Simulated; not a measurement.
# Te2Cu, PBE with spin-orbit coupling: a self-consistent calculation at fixed positions

Program: an electronic-structure code (development build), plane waves with its own PAW datasets. The cell is a known structure type with other elements put in, at an estimated volume. It was generated, and needn't be a real material.

## Input

Lengths are in Å, energies in eV and positions fractional. Keys for the starting density, mixing and convergence are left out.

```yaml
crystal:
  lattice:
    - [3.290709, 0.0, 0.0]
    - [0.0, 3.290709, 0.0]
    - [0.0, 0.0, 6.789557]
  atoms:
    - { symbol: Te, position: [0.5, 0.5, 0.295] }
    - { symbol: Te, position: [0.5, 0.5, 0.705] }
    - { symbol: Cu, position: [0.0, 0.0, 0.0] }
kpoints:
  mp_grid: { grid: [6, 6, 3], shift: [0.5, 0.5, 0.0] }
magnetization:
  noncollinear: true
  spin_orbit: true
scf:
  occupations: { method: fermi_dirac }
hamiltonian:
  pseudopotentials: { kind: paw_fr }
  xc: pbe
basis:
  ecutwfc: 420
```

## Result

- Free energy: -20589.5518 eV per cell, -6863.1839 eV per atom (its zero depends on the PAW datasets)
- Energy extrapolated to zero smearing: -20589.5204 eV per cell
- Valence electrons: 51
- k-points at the start of the run: 12
- Spin: spinor wavefunctions, with every site's spin moment under 0.01 μB

Electrons near each atom are the smooth valence density's integral over a sphere (radii in Å: Te 1.40, Cu 1.40). The spheres may overlap, only waves up to 11 Å⁻¹ are summed, and the values aren't ionic charges.

| Atom | Electrons |
|---|---|
| Te 1 | 14.03 |
| Te 2 | 14.03 |
| Cu 3 | 18.12 |

Long-wave Fourier components of the smooth valence density, as its integral over the cell times exp(-iG·r), in electrons:

| h k l | d, Å | Re | Im |
|---|---|---|---|
| 0 0 1 | 6.790 | 10.0 | 0.00 |
| 0 0 2 | 3.395 | -2.17 | 0.00 |
| 0 1 0 | 3.291 | -5.04 | 0.00 |
| 1 0 0 | 3.291 | -5.04 | 0.00 |
| 0 1 1 | 2.961 | 19.6 | 0.00 |
| 0 1 -1 | 2.961 | 19.6 | 0.00 |
| 1 0 1 | 2.961 | 19.6 | 0.00 |
| 1 0 -1 | 2.961 | 19.6 | 0.00 |
| 0 1 2 | 2.363 | 25.2 | 0.00 |
| 0 1 -2 | 2.363 | 25.2 | 0.00 |
| 1 0 2 | 2.363 | 25.2 | 0.00 |
| 1 0 -2 | 2.363 | 25.2 | 0.00 |
| 1 1 0 | 2.327 | 27.1 | 0.00 |
| 1 -1 0 | 2.327 | 27.1 | 0.00 |

This state isn't known to be the ground state.
